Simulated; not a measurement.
# CePd3Au, r2SCAN with spin-orbit coupling: a self-consistent calculation at fixed positions

Program: an electronic-structure code (development build), plane waves with its own PAW datasets. The cell is a known structure type with other elements put in, at an estimated volume. It was generated, and needn't be a real material.

## Input

Lengths are in Å, energies in eV and positions fractional. Keys for the starting density, mixing and convergence are left out.

```yaml
crystal:
  lattice:
    - [4.454811, 0.0, 0.0]
    - [0.0, 4.454811, 0.0]
    - [0.0, 0.0, 4.454811]
  atoms:
    - { symbol: Ce, position: [0.0, 0.0, 0.0] }
    - { symbol: Pd, position: [0.0, 0.5, 0.5] }
    - { symbol: Pd, position: [0.5, 0.0, 0.5] }
    - { symbol: Pd, position: [0.5, 0.5, 0.0] }
    - { symbol: Au, position: [0.5, 0.5, 0.5] }
kpoints:
  mp_grid: { grid: [4, 4, 4], shift: [0.5, 0.5, 0.5] }
magnetization:
  noncollinear: true
  spin_orbit: true
scf:
  occupations: { method: methfessel_paxton, width: 0.1824 }
hamiltonian:
  pseudopotentials: { kind: paw_fr }
  xc: r2scan
basis:
  ecutwfc: 500
```

## Result

- Free energy: -40643.9663 eV per cell, -8128.7933 eV per atom (its zero depends on the PAW datasets)
- Energy extrapolated to zero smearing: -40643.9684 eV per cell
- Valence electrons: 85
- k-points at the start of the run: 4
- Spin: spinor wavefunctions, with every site's spin moment under 0.01 μB

Electrons near each atom are the smooth valence density's integral over a sphere (radii in Å: Ce 1.40, Pd 1.40, Au 1.40). The spheres may overlap, only waves up to 11 Å⁻¹ are summed, and the values aren't ionic charges.

| Atom | Electrons |
|---|---|
| Ce 1 | 9.21 |
| Pd 2 | 17.96 |
| Pd 3 | 17.96 |
| Pd 4 | 17.96 |
| Au 5 | 19.50 |

Long-wave Fourier components of the smooth valence density, as its integral over the cell times exp(-iG·r), in electrons:

| h k l | d, Å | Re | Im |
|---|---|---|---|
| 0 0 1 | 4.455 | -22.3 | 0.00 |
| 0 1 0 | 4.455 | -22.3 | 0.00 |
| 1 0 0 | 4.455 | -22.3 | 0.00 |
| 0 1 1 | 3.150 | 4.91 | 0.00 |
| 0 1 -1 | 3.150 | 4.91 | 0.00 |
| 1 0 1 | 3.150 | 4.91 | 0.00 |
| 1 0 -1 | 3.150 | 4.91 | 0.00 |
| 1 1 0 | 3.150 | 4.91 | 0.00 |
| 1 -1 0 | 3.150 | 4.91 | 0.00 |
| 1 1 1 | 2.572 | 23.8 | 0.00 |
| 1 1 -1 | 2.572 | 23.8 | 0.00 |
| 1 -1 1 | 2.572 | 23.8 | 0.00 |
| 1 -1 -1 | 2.572 | 23.8 | 0.00 |
| 0 0 2 | 2.227 | 36.5 | 0.00 |

A later search on this cell and these settings reached a lower state, so the state above isn't the ground state. An open f shell has many self-consistent states, and a run often ends in a higher one.
